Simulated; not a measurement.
# Cs2Gd2Se4, a composed functional: a self-consistent calculation at fixed positions

Program: an electronic-structure code (development build), plane waves with its own PAW datasets. The cell is a known structure type with other elements put in, at an estimated volume. It was generated, and needn't be a real material.

## Input

Lengths are in Å, energies in eV and positions fractional. Keys for the starting density, mixing and convergence are left out.

```yaml
crystal:
  lattice:
    - [2.08415009, 3.60985148, 0.0]
    - [-2.08415009, 3.60985148, 0.0]
    - [0.0, 0.0, 16.2220683]
  atoms:
    - { symbol: Cs, position: [0.33333, 0.33334, 0.25] }
    - { symbol: Cs, position: [0.66666, 0.66667, 0.75] }
    - { symbol: Gd, position: [0.0, 0.0, 0.0] }
    - { symbol: Gd, position: [0.0, 0.0, 0.5] }
    - { symbol: Se, position: [0.33333, 0.33334, 0.5996] }
    - { symbol: Se, position: [0.66666, 0.66667, 0.0996] }
    - { symbol: Se, position: [0.33333, 0.33334, 0.9004] }
    - { symbol: Se, position: [0.66667, 0.66667, 0.4004] }
kpoints:
  mp_grid: { grid: [5, 5, 2], shift: [0.0, 0.0, 0.5] }
magnetization:
  spin_polarized: false
scf:
  occupations: { method: fermi_dirac, width: 0.1163 }
  lower_state_search: standard
hamiltonian:
  pseudopotentials: { kind: paw }
  xc: { exchange: r2scan, correlation: pbesol }
basis:
  ecutwfc: 500
```

## Result

- Free energy: -52042.9479 eV per cell, -6505.3685 eV per atom (its zero depends on the PAW datasets)
- Energy extrapolated to zero smearing: -52042.7502 eV per cell
- Valence electrons: 118
- k-points at the start of the run: 5
- Spin: not polarised

Electrons near each atom are the smooth valence density's integral over a sphere (radii in Å: Cs 1.40, Gd 1.40, Se 1.40). The spheres may overlap, only waves up to 11 Å⁻¹ are summed, and the values aren't ionic charges.

| Atom | Electrons |
|---|---|
| Cs 1 | 6.71 |
| Cs 2 | 6.71 |
| Gd 3 | 15.70 |
| Gd 4 | 15.70 |
| Se 5 | 15.18 |
| Se 6 | 15.18 |
| Se 7 | 15.18 |
| Se 8 | 15.18 |

Long-wave Fourier components of the smooth valence density, as the integral over the cell of the density times exp(-iG·r), in electrons:

| h k l | d, Å | Re | Im |
|---|---|---|---|
| 0 0 2 | 8.111 | 36.7 | 0.00 |
| 0 0 4 | 4.056 | -6.37 | 0.00 |
| 0 1 0 | 3.610 | -4.67 | 0.00 |
| 1 0 0 | 3.610 | -4.67 | 0.00 |
| 1 1 0 | 3.610 | -4.67 | 0.00 |
| 0 1 1 | 3.524 | 17.6 | 0.00 |
| 0 1 -1 | 3.524 | -17.6 | 0.00 |
| 1 0 1 | 3.524 | 17.6 | 0.00 |
| 1 0 -1 | 3.524 | -17.6 | 0.00 |
| 1 1 1 | 3.524 | -17.6 | 0.00 |
| 1 1 -1 | 3.524 | 17.6 | 0.00 |
| 0 1 2 | 3.298 | 18.9 | 0.00 |
| 0 1 -2 | 3.298 | 18.9 | 0.00 |
| 1 0 2 | 3.298 | 18.9 | 0.00 |

This state isn't known to be the ground state. Spin polarisation was switched off, and a magnetic state may lie much lower.
